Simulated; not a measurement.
# Cs2Cl6Mn, PBE: a self-consistent calculation at fixed positions

Program: an electronic-structure code (development build), plane waves with its own PAW datasets. The cell is a crystal's, with a point defect. It was generated, and needn't be a real material.

## Input

Lengths are in Å, energies in eV and positions fractional. Keys for the starting density, mixing and convergence are left out.

```yaml
crystal:
  lattice:
    - [0.086701, 4.874135, 4.936208]
    - [4.959147, -0.005677, 5.028585]
    - [4.802496, 4.809862, 0.150974]
  atoms:
    - { symbol: Cs, position: [0.233852, 0.264864, 0.266039] }
    - { symbol: Cs, position: [0.746496, 0.763185, 0.74829] }
    - { symbol: Cl, position: [0.784255, 0.232074, 0.223672] }
    - { symbol: Cl, position: [0.219275, 0.779153, 0.23726] }
    - { symbol: Mn, position: [0.211078, 0.766933, 0.781517] }
    - { symbol: Cl, position: [0.770857, 0.229043, 0.753081] }
    - { symbol: Cl, position: [0.241215, 0.228986, 0.758959] }
    - { symbol: Cl, position: [0.785041, 0.76408, 0.23265] }
    - { symbol: Cl, position: [0.013905, 0.012726, 0.978249] }
kpoints:
  mp_grid: { grid: [3, 3, 4], shift: [0.5, 0.0, 0.0] }
magnetization:
  spin_polarized: false
scf:
  occupations: { method: methfessel_paxton, width: 0.1035 }
  lower_state_search: "off"
hamiltonian:
  pseudopotentials: { kind: paw }
  xc: pbe
basis:
  ecutwfc: 420
```

## Result

- Free energy: -21716.0052 eV per cell, -2412.8895 eV per atom (its zero depends on the PAW datasets)
- Energy extrapolated to zero smearing: -21716.0038 eV per cell
- Valence electrons: 75
- k-points at the start of the run: 19
- Spin: not polarised

Electrons near each atom are the smooth valence density's integral over a sphere (radii in Å: Cs 1.40, Cl 1.28, Mn 1.40). The spheres may overlap, only waves up to 11 Å⁻¹ are summed, and the values aren't ionic charges.

| Atom | Electrons |
|---|---|
| Cs 1 | 6.72 |
| Cs 2 | 6.72 |
| Cl 3 | 6.30 |
| Cl 4 | 6.22 |
| Mn 5 | 14.13 |
| Cl 6 | 6.21 |
| Cl 7 | 6.24 |
| Cl 8 | 6.19 |
| Cl 9 | 6.54 |

Long-wave Fourier components of the smooth valence density, as its integral over the cell times exp(-iG·r), in electrons:

| h k l | d, Å | Re | Im |
|---|---|---|---|
| 0 1 0 | 5.712 | 10.7 | 6.85 |
| 1 1 1 | 5.702 | 9.55 | 7.09 |
| 1 0 0 | 5.570 | 13.9 | -7.51 |
| 0 0 1 | 5.472 | 9.78 | 7.87 |
| 1 1 0 | 4.902 | 12.1 | 1.32 |
| 1 0 1 | 4.844 | 12.1 | -0.85 |
| 0 1 1 | 4.833 | -1.96 | 4.88 |
| 1 2 1 | 3.531 | -3.32 | -0.18 |
| 2 1 1 | 3.467 | 10.8 | 1.27 |
| 1 -1 0 | 3.447 | -2.70 | -2.92 |
| 0 1 -1 | 3.424 | 10.5 | 0.10 |
| 1 1 2 | 3.396 | -3.62 | 1.07 |
| 1 0 -1 | 3.358 | -2.72 | -2.63 |
| 2 2 1 | 2.997 | 0.04 | 6.54 |

This state isn't known to be the ground state.
